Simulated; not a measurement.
# Rb2Se2, PBEsol with spin-orbit coupling: a self-consistent calculation at fixed positions

Program: an electronic-structure code (development build), plane waves with its own PAW datasets. The cell is a known structure type with other elements put in, then strained and with its atoms displaced. It was generated, and needn't be a real material.

## Input

Lengths are in Å, energies in eV and positions fractional. Keys for the starting density, mixing and convergence are left out.

```yaml
crystal:
  lattice:
    - [2.095495, 3.670204, -0.029538]
    - [-2.102957, 3.674513, 0.005711]
    - [-0.058964, -0.023012, 7.067813]
  atoms:
    - { symbol: Rb, position: [0.008584, 0.99103, 0.996997] }
    - { symbol: Rb, position: [0.001386, 0.991974, 0.505908] }
    - { symbol: Se, position: [0.344, 0.333709, 0.259514] }
    - { symbol: Se, position: [0.660999, 0.668613, 0.753303] }
kpoints:
  mp_grid: { grid: [5, 5, 3], shift: [0.5, 0.5, 0.5] }
magnetization:
  noncollinear: true
  spin_orbit: true
scf:
  occupations: { method: fermi_dirac }
hamiltonian:
  pseudopotentials: { kind: paw_fr }
  xc: pbesol
basis:
  ecutwfc: 420
```

## Result

- Free energy: -17283.7975 eV per cell, -4320.9494 eV per atom (its zero depends on the PAW datasets)
- Energy extrapolated to zero smearing: -17283.6918 eV per cell
- Valence electrons: 50
- k-points at the start of the run: 38
- Spin: spinor wavefunctions, with every site's spin moment under 0.01 μB

Electrons near each atom are the smooth valence density's integral over a sphere (radii in Å: Rb 1.40, Se 1.40). The spheres may overlap, only waves up to 11 Å⁻¹ are summed, and the values aren't ionic charges.

| Atom | Electrons |
|---|---|
| Rb 1 | 7.59 |
| Rb 2 | 7.60 |
| Se 3 | 14.93 |
| Se 4 | 14.97 |

Long-wave Fourier components of the smooth valence density, as the integral over the cell of the density times exp(-iG·r), in electrons:

| h k l | d, Å | Re | Im |
|---|---|---|---|
| 0 0 1 | 7.067 | -0.58 | 0.45 |
| 1 1 0 | 3.672 | -0.86 | 0.48 |
| 0 1 0 | 3.648 | -1.79 | 0.64 |
| 1 0 0 | 3.641 | -2.97 | -0.10 |
| 0 0 2 | 3.534 | -13.9 | 1.74 |
| 1 1 -1 | 3.267 | -20.2 | -0.78 |
| 1 0 -1 | 3.261 | 19.5 | 0.02 |
| 0 1 1 | 3.257 | -19.7 | 1.22 |
| 1 1 1 | 3.250 | 20.5 | -1.23 |
| 0 1 -1 | 3.227 | 20.0 | 0.43 |
| 1 0 1 | 3.214 | -18.8 | 1.10 |
| 1 0 -2 | 2.559 | 16.4 | 0.55 |
| 1 1 -2 | 2.555 | 16.0 | 0.82 |
| 0 1 2 | 2.553 | 16.7 | -0.68 |

A later search on this cell and these settings reached a state 1.4 meV per atom lower, so the state above isn't the ground state.
